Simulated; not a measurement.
# ReO6MgSr2, PBE: a self-consistent calculation at fixed positions

Program: an electronic-structure code (development build), plane waves with its own PAW datasets. The cell is strained, with displaced atoms. It was generated, and needn't be a real material.

## Input

Lengths are in Å, energies in eV and positions fractional. Keys for the starting density, mixing and convergence are left out.

```yaml
crystal:
  lattice:
    - [0.000133, 5.659839, 0.00176]
    - [5.660109, 0.000133, -0.000526]
    - [2.830495, 2.828735, -4.025405]
  atoms:
    - { symbol: Re, position: [0.994111, 0.001603, 0.009612] }
    - { symbol: O, position: [0.285967, 0.277644, 0.991108] }
    - { symbol: O, position: [0.268604, 0.721401, 0.996105] }
    - { symbol: O, position: [0.703285, 0.722717, 0.066657] }
    - { symbol: O, position: [0.776689, 0.255883, 0.997102] }
    - { symbol: Mg, position: [0.510616, 0.475394, 0.016712] }
    - { symbol: O, position: [0.200812, 0.242695, 0.51767] }
    - { symbol: O, position: [0.76511, 0.768071, 0.516548] }
    - { symbol: Sr, position: [0.765445, 0.220884, 0.542988] }
    - { symbol: Sr, position: [0.227067, 0.741234, 0.506685] }
kpoints:
  mp_grid: { grid: [4, 4, 5], shift: [0.0, 0.0, 0.0] }
magnetization:
  spin_polarized: false
scf:
  occupations: { method: fermi_dirac }
  lower_state_search: "off"
hamiltonian:
  pseudopotentials: { kind: paw }
  xc: pbe
basis:
  ecutwfc: 420
```

## Result

- Free energy: -23292.1516 eV per cell, -2329.2152 eV per atom (its zero depends on the PAW datasets)
- Energy extrapolated to zero smearing: -23292.0719 eV per cell
- Valence electrons: 81
- k-points at the start of the run: 42
- Spin: not polarised

Electrons near each atom are the smooth valence density's integral over a sphere (radii in Å: Re 1.40, O 0.95, Mg 1.40, Sr 1.40). The spheres may overlap, only waves up to 11 Å⁻¹ are summed, and the values aren't ionic charges.

| Atom | Electrons |
|---|---|
| Re 1 | 13.80 |
| O 2 | 5.65 |
| O 3 | 5.60 |
| O 4 | 5.65 |
| O 5 | 5.75 |
| Mg 6 | 10.59 |
| O 7 | 5.69 |
| O 8 | 5.66 |
| Sr 9 | 8.06 |
| Sr 10 | 8.03 |

Long-wave Fourier components of the smooth valence density, as its integral over the cell times exp(-iG·r), in electrons:

| h k l | d, Å | Re | Im |
|---|---|---|---|
| 1 0 0 | 4.632 | 4.05 | 1.01 |
| 0 1 1 | 4.631 | 2.10 | -1.30 |
| 0 1 0 | 4.630 | 1.55 | -1.35 |
| 1 0 1 | 4.629 | -2.38 | 1.44 |
| 0 0 1 | 4.026 | 16.0 | 0.00 |
| 1 1 1 | 4.002 | 16.1 | 0.37 |
| 1 -1 0 | 4.002 | 16.3 | 3.90 |
| 1 -1 -1 | 2.839 | 14.3 | 2.18 |
| 1 1 0 | 2.839 | 15.4 | 0.58 |
| 1 1 2 | 2.838 | 14.7 | 0.83 |
| 1 -1 1 | 2.837 | 13.5 | -4.30 |
| 0 2 1 | 2.830 | 14.5 | 0.23 |
| 2 0 1 | 2.830 | 13.6 | 1.67 |
| 1 0 -1 | 2.426 | -5.22 | -0.75 |

This state isn't known to be the ground state.
